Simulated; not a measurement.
# Au3Yb, a composed functional: a self-consistent calculation at fixed positions

Program: an electronic-structure code (development build), plane waves with its own PAW datasets. The cell is a known structure type with other elements put in, at an estimated volume. It was generated, and needn't be a real material.

## Input

Lengths are in Å, energies in eV and positions fractional. Keys for the starting density, mixing and convergence are left out.

```yaml
crystal:
  lattice:
    - [4.177358, 0.0, 0.0]
    - [0.0, 4.177358, 0.0]
    - [0.0, 0.0, 4.177358]
  atoms:
    - { symbol: Au, position: [0.0, 0.5, 0.5] }
    - { symbol: Au, position: [0.5, 0.0, 0.5] }
    - { symbol: Au, position: [0.5, 0.5, 0.0] }
    - { symbol: Yb, position: [0.0, 0.0, 0.0] }
kpoints:
  mp_grid: { grid: [3, 3, 3], shift: [0, 0, 0] }
magnetization:
  spin_polarized: false
scf:
  occupations: { method: methfessel_paxton, width: 0.1556 }
hamiltonian:
  pseudopotentials: { kind: paw }
  xc: { preset: r2scan0, exx: 0.185 }
basis:
  ecutwfc: 500
```

## Result

The hybrid ran on the mesh above. Its free energy and density were then corrected to a 4×4×4 mesh, by adding the change that an r2SCAN run showed between the two meshes.

- Free energy: -53287.3582 eV per cell, -13321.8395 eV per atom (its zero depends on the PAW datasets)
- Valence electrons: 81
- k-points at the start of the run: 4
- Spin: not polarised

Electrons near each atom are the smooth valence density's integral over a sphere (radii in Å: Au 1.40, Yb 1.40). The spheres may overlap, only waves up to 11 Å⁻¹ are summed, and the values aren't ionic charges.

| Atom | Electrons |
|---|---|
| Au 1 | 17.96 |
| Au 2 | 17.96 |
| Au 3 | 17.96 |
| Yb 4 | 22.31 |

Long-wave Fourier components of the smooth valence density, as the integral over the cell of the density times exp(-iG·r), in electrons:

| h k l | d, Å | Re | Im |
|---|---|---|---|
| 0 0 1 | 4.177 | 4.65 | 0.00 |
| 0 1 0 | 4.177 | 4.65 | 0.00 |
| 1 0 0 | 4.177 | 4.65 | 0.00 |
| 0 1 1 | 2.954 | 4.83 | 0.00 |
| 0 1 -1 | 2.954 | 4.83 | 0.00 |
| 1 0 1 | 2.954 | 4.83 | 0.00 |
| 1 0 -1 | 2.954 | 4.83 | 0.00 |
| 1 1 0 | 2.954 | 4.83 | 0.00 |
| 1 -1 0 | 2.954 | 4.83 | 0.00 |
| 1 1 1 | 2.412 | 42.1 | 0.00 |
| 1 1 -1 | 2.412 | 42.1 | 0.00 |
| 1 -1 1 | 2.412 | 42.1 | 0.00 |
| 1 -1 -1 | 2.412 | 42.1 | 0.00 |
| 0 0 2 | 2.089 | 35.3 | 0.00 |

This state isn't known to be the ground state.
